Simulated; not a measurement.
# Ta6Sn2, PBEsol: a self-consistent calculation at fixed positions

Program: an electronic-structure code (development build), plane waves with its own PAW datasets. The cell is a known structure type with other elements put in, at an estimated volume. It was generated, and needn't be a real material.

## Input

Lengths are in Å, energies in eV and positions fractional. Keys for the starting density, mixing and convergence are left out.

```yaml
crystal:
  lattice:
    - [5.173116, 0.0, 0.0]
    - [0.0, 5.173116, 0.0]
    - [0.0, 0.0, 5.173116]
  atoms:
    - { symbol: Ta, position: [0.25, 0.0, 0.5] }
    - { symbol: Ta, position: [0.5, 0.75, 0.0] }
    - { symbol: Ta, position: [0.75, 0.0, 0.5] }
    - { symbol: Ta, position: [0.5, 0.25, 0.0] }
    - { symbol: Ta, position: [0.0, 0.5, 0.75] }
    - { symbol: Ta, position: [0.0, 0.5, 0.25] }
    - { symbol: Sn, position: [0.0, 0.0, 0.0] }
    - { symbol: Sn, position: [0.5, 0.5, 0.5] }
kpoints:
  mp_grid: { grid: [4, 4, 4], shift: [0.5, 0.5, 0.5] }
magnetization:
  spin_polarized: false
scf:
  occupations: { method: fermi_dirac, width: 0.0216 }
  lower_state_search: "off"
hamiltonian:
  pseudopotentials: { kind: paw }
  xc: pbesol
basis:
  ecutwfc: 420
```

## Result

- Free energy: -70738.9663 eV per cell, -8842.3708 eV per atom (its zero depends on the PAW datasets)
- Energy extrapolated to zero smearing: -70738.9605 eV per cell
- Valence electrons: 106
- k-points at the start of the run: 4
- Spin: not polarised

Electrons near each atom are the smooth valence density's integral over a sphere (radii in Å: Ta 1.40, Sn 1.40). The spheres may overlap, only waves up to 11 Å⁻¹ are summed, and the values aren't ionic charges.

| Atom | Electrons |
|---|---|
| Ta 1 | 11.47 |
| Ta 2 | 11.47 |
| Ta 3 | 11.47 |
| Ta 4 | 11.47 |
| Ta 5 | 11.47 |
| Ta 6 | 11.47 |
| Sn 7 | 12.77 |
| Sn 8 | 12.77 |

Long-wave Fourier components of the smooth valence density, as its integral over the cell times exp(-iG·r), in electrons:

| h k l | d, Å | Re | Im |
|---|---|---|---|
| 0 1 1 | 3.658 | 2.78 | 0.00 |
| 0 1 -1 | 3.658 | 2.78 | 0.00 |
| 1 0 1 | 3.658 | 2.78 | 0.00 |
| 1 0 -1 | 3.658 | 2.78 | 0.00 |
| 1 1 0 | 3.658 | 2.78 | 0.00 |
| 1 -1 0 | 3.658 | 2.78 | 0.00 |
| 0 0 2 | 2.587 | 25.1 | 0.00 |
| 0 2 0 | 2.587 | 25.1 | 0.00 |
| 2 0 0 | 2.587 | 25.1 | 0.00 |
| 0 1 2 | 2.313 | 17.9 | 0.00 |
| 0 1 -2 | 2.313 | 17.9 | 0.00 |
| 0 2 1 | 2.313 | -17.9 | 0.00 |
| 0 2 -1 | 2.313 | -17.9 | 0.00 |
| 1 0 2 | 2.313 | -17.9 | 0.00 |

This state isn't known to be the ground state.
